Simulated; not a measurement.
# RhCs2Br6, PBE: a self-consistent calculation at fixed positions

Program: an electronic-structure code (development build), plane waves with its own PAW datasets. The cell is a known structure type with other elements put in, then strained and with its atoms displaced. It was generated, and needn't be a real material.

## Input

Lengths are in Å, energies in eV and positions fractional. Keys for the starting density, mixing and convergence are left out.

```yaml
crystal:
  lattice:
    - [0.032582, 5.016232, 5.023181]
    - [4.964765, -0.003055, 5.058819]
    - [4.849044, 4.936149, 0.112666]
  atoms:
    - { symbol: Rh, position: [0.004608, 0.015748, 0.947436] }
    - { symbol: Cs, position: [0.230331, 0.295666, 0.205317] }
    - { symbol: Cs, position: [0.723498, 0.735284, 0.759505] }
    - { symbol: Br, position: [0.729203, 0.254161, 0.248981] }
    - { symbol: Br, position: [0.295609, 0.730292, 0.217836] }
    - { symbol: Br, position: [0.259622, 0.711431, 0.772267] }
    - { symbol: Br, position: [0.730223, 0.277905, 0.750513] }
    - { symbol: Br, position: [0.297001, 0.25447, 0.711868] }
    - { symbol: Br, position: [0.756674, 0.749324, 0.247681] }
kpoints:
  mp_grid: { grid: [3, 3, 3], shift: [0.0, 0.5, 0.0] }
magnetization:
  spin_polarized: false
scf:
  occupations: { method: fermi_dirac }
  lower_state_search: "off"
hamiltonian:
  pseudopotentials: { kind: paw }
  xc: pbe
basis:
  ecutwfc: 420
```

## Result

- Free energy: -34449.8154 eV per cell, -3827.7573 eV per atom (its zero depends on the PAW datasets)
- Energy extrapolated to zero smearing: -34449.7015 eV per cell
- Valence electrons: 77
- k-points at the start of the run: 14
- Spin: not polarised

Electrons near each atom are the smooth valence density's integral over a sphere (radii in Å: Rh 1.40, Cs 1.40, Br 1.40). The spheres may overlap, only waves up to 11 Å⁻¹ are summed, and the values aren't ionic charges.

| Atom | Electrons |
|---|---|
| Rh 1 | 16.11 |
| Cs 2 | 6.76 |
| Cs 3 | 6.76 |
| Br 4 | 6.04 |
| Br 5 | 6.04 |
| Br 6 | 6.16 |
| Br 7 | 6.16 |
| Br 8 | 6.04 |
| Br 9 | 6.06 |

Long-wave Fourier components of the smooth valence density, as its integral over the cell times exp(-iG·r), in electrons:

| h k l | d, Å | Re | Im |
|---|---|---|---|
| 0 1 0 | 5.776 | 8.98 | -1.29 |
| 1 1 1 | 5.770 | 15.5 | 3.00 |
| 1 0 0 | 5.719 | 9.80 | -0.10 |
| 0 0 1 | 5.597 | 16.7 | 4.76 |
| 1 1 0 | 4.982 | 12.7 | -0.18 |
| 1 0 1 | 4.977 | 12.2 | 0.36 |
| 0 1 1 | 4.888 | 11.6 | 4.50 |
| 2 1 1 | 3.549 | 12.1 | 7.56 |
| 1 2 1 | 3.543 | 12.2 | 0.62 |
| 1 -1 0 | 3.518 | 12.5 | 2.51 |
| 0 1 -1 | 3.494 | 10.5 | -3.35 |
| 1 1 2 | 3.458 | 10.3 | 7.83 |
| 1 0 -1 | 3.438 | 11.3 | -3.78 |
| 2 2 1 | 3.033 | 10.1 | 0.28 |

This state isn't known to be the ground state.
